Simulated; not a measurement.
# GeCu2Se4Cd, PBEsol +U with spin-orbit coupling: a self-consistent calculation at fixed positions

Program: an electronic-structure code (development build), plane waves with its own PAW datasets. The cell is strained, with displaced atoms. It was generated, and needn't be a real material.

## Input

Lengths are in Å, energies in eV and positions fractional. Keys for the starting density, mixing and convergence are left out.

```yaml
crystal:
  lattice:
    - [0.010473, 5.836609, 0.004213]
    - [5.846737, 0.010473, 0.009794]
    - [2.919189, 2.91949, -5.615601]
  atoms:
    - { symbol: Ge, position: [0.496225, 0.51199, 0.008898] }
    - { symbol: Cu, position: [0.25245, 0.765849, 0.464388], spin: 1, spin_axis: [0.41883, 0.41887, -0.80569] }
    - { symbol: Cu, position: [0.725101, 0.228066, 0.528442], spin: 1, spin_axis: [0.41883, 0.41887, -0.80569] }
    - { symbol: Se, position: [0.464606, 0.42705, 0.715111] }
    - { symbol: Se, position: [0.607516, 0.117782, 0.283515] }
    - { symbol: Se, position: [0.907658, 0.822281, 0.713821] }
    - { symbol: Se, position: [0.170746, 0.631229, 0.253581] }
    - { symbol: Cd, position: [0.002018, 0.982906, 0.021314] }
kpoints:
  mp_grid: { grid: [4, 4, 3], shift: [0.0, 0.0, 0.0] }
magnetization:
  noncollinear: true
  spin_orbit: true
scf:
  occupations: { method: fermi_dirac }
hamiltonian:
  pseudopotentials: { kind: paw_fr }
  xc: pbesol
  hubbard:
    projectors: all-electron-ortho-atomic
    sites: [{ species: Cu, l: d, u_eff: 2.26 }]
basis:
  ecutwfc: 420
```

## Result

- Free energy: -47316.6260 eV per cell, -5914.5782 eV per atom (its zero depends on the PAW datasets)
- Energy extrapolated to zero smearing: -47316.6190 eV per cell
- Valence electrons: 136
- k-points at the start of the run: 48
- Spin: spinor wavefunctions, with every site's spin moment under 0.01 μB

Electrons near each atom are the smooth valence density's integral over a sphere (radii in Å: Ge 1.40, Cu 1.40, Se 1.40, Cd 1.40). The spheres may overlap, only waves up to 11 Å⁻¹ are summed, and the values aren't ionic charges.

| Atom | Electrons |
|---|---|
| Ge 1 | 13.01 |
| Cu 2 | 19.01 |
| Cu 3 | 18.54 |
| Se 4 | 15.10 |
| Se 5 | 15.05 |
| Se 6 | 15.15 |
| Se 7 | 15.30 |
| Cd 8 | 18.68 |

Eigenvalues of the Hubbard occupation matrices (spin and orbital together):

- Cu 2 3d: 0.96 0.96 0.98 0.98 0.98 0.98 0.99 0.99 0.99 0.99
- Cu 3 3d: 0.97 0.97 0.98 0.98 0.99 0.99 0.99 0.99 0.99 0.99

Long-wave Fourier components of the smooth valence density, as its integral over the cell times exp(-iG·r), in electrons:

| h k l | d, Å | Re | Im |
|---|---|---|---|
| 0 0 1 | 5.623 | -14.1 | -4.07 |
| 0 1 0 | 5.194 | 3.69 | 9.92 |
| 1 0 0 | 5.183 | -3.86 | 0.35 |
| 0 1 1 | 5.180 | 2.42 | -5.33 |
| 1 0 1 | 5.177 | -4.58 | -3.01 |
| 1 1 1 | 4.138 | -2.87 | -7.03 |
| 1 -1 0 | 4.123 | -7.60 | -9.72 |
| 1 1 0 | 3.338 | 63.5 | 44.7 |
| 1 1 2 | 3.327 | 47.6 | -42.1 |
| 1 -1 1 | 3.327 | 61.9 | 44.2 |
| 1 -1 -1 | 3.323 | 41.7 | -38.6 |
| 0 1 -1 | 3.160 | -2.06 | 9.29 |
| 1 0 -1 | 3.156 | 21.0 | -2.47 |
| 1 0 2 | 3.152 | 16.1 | -4.54 |

This state isn't known to be the ground state.
